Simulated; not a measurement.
# S8CuFeCr4, r2SCAN: a self-consistent calculation at fixed positions

Program: an electronic-structure code (development build), plane waves with its own PAW datasets. The cell is strained, with displaced atoms. It was generated, and needn't be a real material.

## Input

Lengths are in Å, energies in eV and positions fractional. Keys for the starting density, mixing and convergence are left out.

```yaml
crystal:
  lattice:
    - [-0.182317, 5.097341, 4.970576]
    - [4.851549, -0.090646, 4.878905]
    - [4.940875, 5.094995, -0.179971]
  atoms:
    - { symbol: S, position: [0.585217, 0.604364, 0.677427] }
    - { symbol: S, position: [0.197966, 0.64878, 0.565863] }
    - { symbol: S, position: [0.607316, 0.583991, 0.160683] }
    - { symbol: S, position: [0.640275, 0.177185, 0.580093] }
    - { symbol: S, position: [0.183866, 0.106353, 0.142155] }
    - { symbol: S, position: [0.598225, 0.116055, 0.106474] }
    - { symbol: S, position: [0.126424, 0.11062, 0.658181] }
    - { symbol: S, position: [0.080717, 0.607314, 0.160873] }
    - { symbol: Cu, position: [0.769386, 0.741899, 0.701263] }
    - { symbol: Fe, position: [0.956768, 0.957086, 0.015085] }
    - { symbol: Cr, position: [0.359629, 0.338304, 0.482258] }
    - { symbol: Cr, position: [0.895929, 0.350162, 0.412198] }
    - { symbol: Cr, position: [0.392762, 0.397986, 0.858935] }
    - { symbol: Cr, position: [0.367338, 0.907157, 0.364954] }
kpoints:
  mp_grid: { grid: [3, 3, 3], shift: [0.0, 0.5, 0.5] }
magnetization:
  spin_polarized: false
scf:
  occupations: { method: fermi_dirac, width: 0.0304 }
  lower_state_search: "off"
hamiltonian:
  pseudopotentials: { kind: paw }
  xc: r2scan
basis:
  ecutwfc: 500
```

## Result

- Free energy: -31893.8624 eV per cell, -2278.1330 eV per atom (its zero depends on the PAW datasets)
- Energy extrapolated to zero smearing: -31893.8360 eV per cell
- Valence electrons: 139
- k-points at the start of the run: 14
- Spin: not polarised

Electrons near each atom are the smooth valence density's integral over a sphere (radii in Å: S 1.32, Cu 1.40, Fe 1.40, Cr 1.40). The spheres may overlap, only waves up to 11 Å⁻¹ are summed, and the values aren't ionic charges.

| Atom | Electrons |
|---|---|
| S 1 | 5.77 |
| S 2 | 5.63 |
| S 3 | 5.15 |
| S 4 | 5.66 |
| S 5 | 5.42 |
| S 6 | 5.52 |
| S 7 | 5.50 |
| S 8 | 5.52 |
| Cu 9 | 18.53 |
| Fe 10 | 16.01 |
| Cr 11 | 13.79 |
| Cr 12 | 13.42 |
| Cr 13 | 13.67 |
| Cr 14 | 13.83 |

Long-wave Fourier components of the smooth valence density, as the integral over the cell of the density times exp(-iG·r), in electrons:

| h k l | d, Å | Re | Im |
|---|---|---|---|
| 1 0 0 | 5.935 | -3.84 | -0.37 |
| 0 0 1 | 5.931 | -15.4 | 5.45 |
| 0 1 0 | 5.786 | -1.76 | -0.99 |
| 1 1 1 | 5.650 | -2.87 | 11.1 |
| 1 0 1 | 5.140 | -2.94 | -1.55 |
| 1 1 0 | 5.009 | -3.10 | 6.58 |
| 0 1 1 | 4.981 | 3.65 | -4.32 |
| 1 0 -1 | 3.632 | 23.2 | 8.28 |
| 0 1 -1 | 3.620 | 23.1 | 16.6 |
| 1 -1 0 | 3.612 | 28.3 | -6.11 |
| 2 1 1 | 3.555 | 26.9 | 15.7 |
| 1 1 2 | 3.543 | 29.1 | 23.1 |
| 1 2 1 | 3.439 | 23.8 | 15.0 |
| 2 0 1 | 3.100 | 20.5 | -26.2 |

This state isn't known to be the ground state. Spin polarisation was switched off, and a magnetic state may lie much lower.
